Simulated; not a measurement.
# H2Ge2Sr2Ga2, r2SCAN: a self-consistent calculation at fixed positions

Program: an electronic-structure code (development build), plane waves with its own PAW datasets. The cell is strained, with displaced atoms. It was generated, and needn't be a real material.

## Input

Lengths are in Å, energies in eV and positions fractional. Keys for the starting density, mixing and convergence are left out.

```yaml
crystal:
  lattice:
    - [2.340757, 3.711308, -5.067976]
    - [-2.134859, 3.689942, 0.071486]
    - [2.337196, 3.90427, 5.207934]
  atoms:
    - { symbol: H, position: [0.381231, 0.687807, 0.25477] }
    - { symbol: H, position: [0.886902, 0.612476, 0.780589] }
    - { symbol: Ge, position: [0.424088, 0.328959, 0.863113] }
    - { symbol: Ge, position: [0.956666, 0.346415, 0.358115] }
    - { symbol: Sr, position: [0.999465, 0.965809, 0.00613] }
    - { symbol: Sr, position: [0.51149, 0.98585, 0.486649] }
    - { symbol: Ga, position: [0.046304, 0.674388, 0.586469] }
    - { symbol: Ga, position: [0.565163, 0.66676, 0.112351] }
kpoints:
  mp_grid: { grid: [3, 5, 3], shift: [0.0, 0.0, 0.0] }
magnetization:
  spin_polarized: false
scf:
  occupations: { method: fermi_dirac }
  lower_state_search: "off"
hamiltonian:
  pseudopotentials: { kind: paw }
  xc: r2scan
basis:
  ecutwfc: 500
```

## Result

- Free energy: -23332.3450 eV per cell, -2916.5431 eV per atom (its zero depends on the PAW datasets)
- Energy extrapolated to zero smearing: -23332.3378 eV per cell
- Valence electrons: 76
- k-points at the start of the run: 23
- Spin: not polarised

Electrons near each atom are the smooth valence density's integral over a sphere (radii in Å: H 0.66, Ge 1.40, Sr 1.40, Ga 1.40). The spheres may overlap, only waves up to 11 Å⁻¹ are summed, and the values aren't ionic charges.

| Atom | Electrons |
|---|---|
| H 1 | 0.69 |
| H 2 | 0.66 |
| Ge 3 | 12.89 |
| Ge 4 | 12.99 |
| Sr 5 | 8.01 |
| Sr 6 | 7.96 |
| Ga 7 | 12.06 |
| Ga 8 | 12.09 |

Long-wave Fourier components of the smooth valence density, as the integral over the cell of the density times exp(-iG·r), in electrons:

| h k l | d, Å | Re | Im |
|---|---|---|---|
| 0 0 1 | 6.297 | -0.58 | -2.76 |
| 1 0 0 | 6.190 | 1.43 | -0.54 |
| 1 0 -1 | 5.135 | -27.1 | 3.54 |
| 0 1 1 | 3.983 | 2.13 | -0.09 |
| 1 0 1 | 3.931 | -7.55 | -3.06 |
| 1 1 0 | 3.890 | -4.35 | 1.33 |
| 0 1 0 | 3.750 | -10.8 | 2.16 |
| 1 1 1 | 3.743 | -12.3 | -1.21 |
| 1 0 -2 | 3.159 | -0.78 | -0.30 |
| 0 0 2 | 3.149 | 10.3 | 2.93 |
| 2 0 -1 | 3.119 | 0.57 | 4.97 |
| 2 0 0 | 3.095 | 37.9 | 2.12 |
| 0 1 2 | 3.080 | 40.7 | 6.78 |
| 1 -1 -1 | 3.059 | 12.8 | -3.93 |

This state isn't known to be the ground state.
